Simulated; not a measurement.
# Ir2Gd, PBE: a self-consistent calculation at fixed positions

Program: an electronic-structure code (development build), plane waves with its own PAW datasets. The cell is a slab in vacuum. It was generated, and needn't be a real material.

## Input

Lengths are in Å, energies in eV and positions fractional. Keys for the starting density, mixing and convergence are left out.

```yaml
crystal:
  lattice:
    - [4.21137, 0.0, 0.0]
    - [-0.005218, 4.428162, 0.0]
    - [0.0, 0.0, 14.173496]
  atoms:
    - { symbol: Ir, position: [0.564154, 0.277918, 0.041703] }
    - { symbol: Ir, position: [0.524759, 0.296252, 0.215737] }
    - { symbol: Gd, position: [0.977893, 0.75202, 0.123519] }
kpoints:
  mp_grid: { grid: [4, 4, 1], shift: [0.0, 0.5, 0.0] }
magnetization:
  spin_polarized: false
scf:
  occupations: { method: fermi_dirac }
  lower_state_search: "off"
hamiltonian:
  pseudopotentials: { kind: paw }
  xc: pbe
basis:
  ecutwfc: 420
```

## Result

- Free energy: -33191.3082 eV per cell, -11063.7694 eV per atom (its zero depends on the PAW datasets)
- Energy extrapolated to zero smearing: -33190.7700 eV per cell
- Valence electrons: 52
- k-points at the start of the run: 8
- Spin: not polarised

Electrons near each atom are the smooth valence density's integral over a sphere (radii in Å: Ir 1.40, Gd 1.40). The spheres may overlap, only waves up to 11 Å⁻¹ are summed, and the values aren't ionic charges.

| Atom | Electrons |
|---|---|
| Ir 1 | 15.72 |
| Ir 2 | 15.68 |
| Gd 3 | 15.70 |

Long-wave Fourier components of the smooth valence density, as its integral over the cell times exp(-iG·r), in electrons:

| h k l | d, Å | Re | Im |
|---|---|---|---|
| 0 0 1 | 14.174 | 32.0 | -32.7 |
| 0 0 2 | 7.087 | -0.37 | -30.1 |
| 0 0 3 | 4.724 | -8.34 | -9.05 |
| 0 1 0 | 4.428 | -5.92 | -12.0 |
| 0 1 1 | 4.227 | -8.95 | -1.37 |
| 0 1 -1 | 4.227 | 3.19 | -9.55 |
| 1 0 0 | 4.211 | -11.3 | 8.88 |
| 1 0 1 | 4.037 | -0.18 | 12.6 |
| 1 0 -1 | 4.037 | -9.15 | 0.34 |
| 0 1 2 | 3.755 | 2.73 | 2.85 |
| 0 1 -2 | 3.755 | -0.11 | -1.96 |
| 1 0 2 | 3.620 | 6.24 | 0.79 |
| 1 0 -2 | 3.620 | -3.41 | 3.90 |
| 0 0 4 | 3.543 | 1.22 | -1.68 |

This state isn't known to be the ground state.
